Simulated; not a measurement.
# Ga2Pt, a composed functional: a self-consistent calculation at fixed positions

Program: an electronic-structure code (development build), plane waves with its own PAW datasets. The cell is a known structure type with other elements put in, at an estimated volume. It was generated, and needn't be a real material.

## Input

Lengths are in Å, energies in eV and positions fractional. Keys for the starting density, mixing and convergence are left out.

```yaml
crystal:
  lattice:
    - [3.502319, 0.0, 0.0]
    - [-1.751159, 3.033101, 0.0]
    - [0.0, 0.0, 3.782504]
  atoms:
    - { symbol: Ga, position: [0.3333, 0.6667, 0.5] }
    - { symbol: Ga, position: [0.6666, 0.3333, 0.5] }
    - { symbol: Pt, position: [0.0, 0.0, 0.0] }
kpoints:
  mp_grid: { grid: [6, 6, 5], shift: [0.0, 0.0, 0.0] }
magnetization:
  spin_polarized: false
scf:
  occupations: { method: cold, width: 0.1524 }
  lower_state_search: "off"
hamiltonian:
  pseudopotentials: { kind: paw }
  xc: { exchange: { pbe: 0.14, rpbe: 0.86 }, correlation: pbe }
basis:
  ecutwfc: 420
```

## Result

- Free energy: -20106.0007 eV per cell, -6702.0002 eV per atom (its zero depends on the PAW datasets)
- Energy extrapolated to zero smearing: -20105.9990 eV per cell
- Valence electrons: 44
- k-points at the start of the run: 39
- Spin: not polarised

Electrons near each atom are the smooth valence density's integral over a sphere (radii in Å: Ga 1.40, Pt 1.40). The spheres may overlap, only waves up to 11 Å⁻¹ are summed, and the values aren't ionic charges.

| Atom | Electrons |
|---|---|
| Ga 1 | 13.46 |
| Ga 2 | 13.46 |
| Pt 3 | 16.97 |

Long-wave Fourier components of the smooth valence density, as its integral over the cell times exp(-iG·r), in electrons:

| h k l | d, Å | Re | Im |
|---|---|---|---|
| 0 0 1 | 3.783 | -7.32 | 0.00 |
| 0 1 0 | 3.033 | 1.86 | 0.00 |
| 1 -1 0 | 3.033 | 1.86 | 0.00 |
| 1 0 0 | 3.033 | 1.86 | 0.00 |
| 0 1 1 | 2.366 | 16.1 | 0.00 |
| 0 1 -1 | 2.366 | 16.1 | 0.00 |
| 1 0 1 | 2.366 | 16.1 | 0.00 |
| 1 0 -1 | 2.366 | 16.1 | 0.00 |
| 1 -1 1 | 2.366 | 16.1 | 0.00 |
| 1 -1 -1 | 2.366 | 16.1 | 0.00 |
| 0 0 2 | 1.891 | 19.1 | 0.00 |
| 1 -2 0 | 1.751 | 17.2 | 0.00 |
| 1 1 0 | 1.751 | 17.2 | 0.00 |
| 2 -1 0 | 1.751 | 17.2 | 0.01 |

This state isn't known to be the ground state.
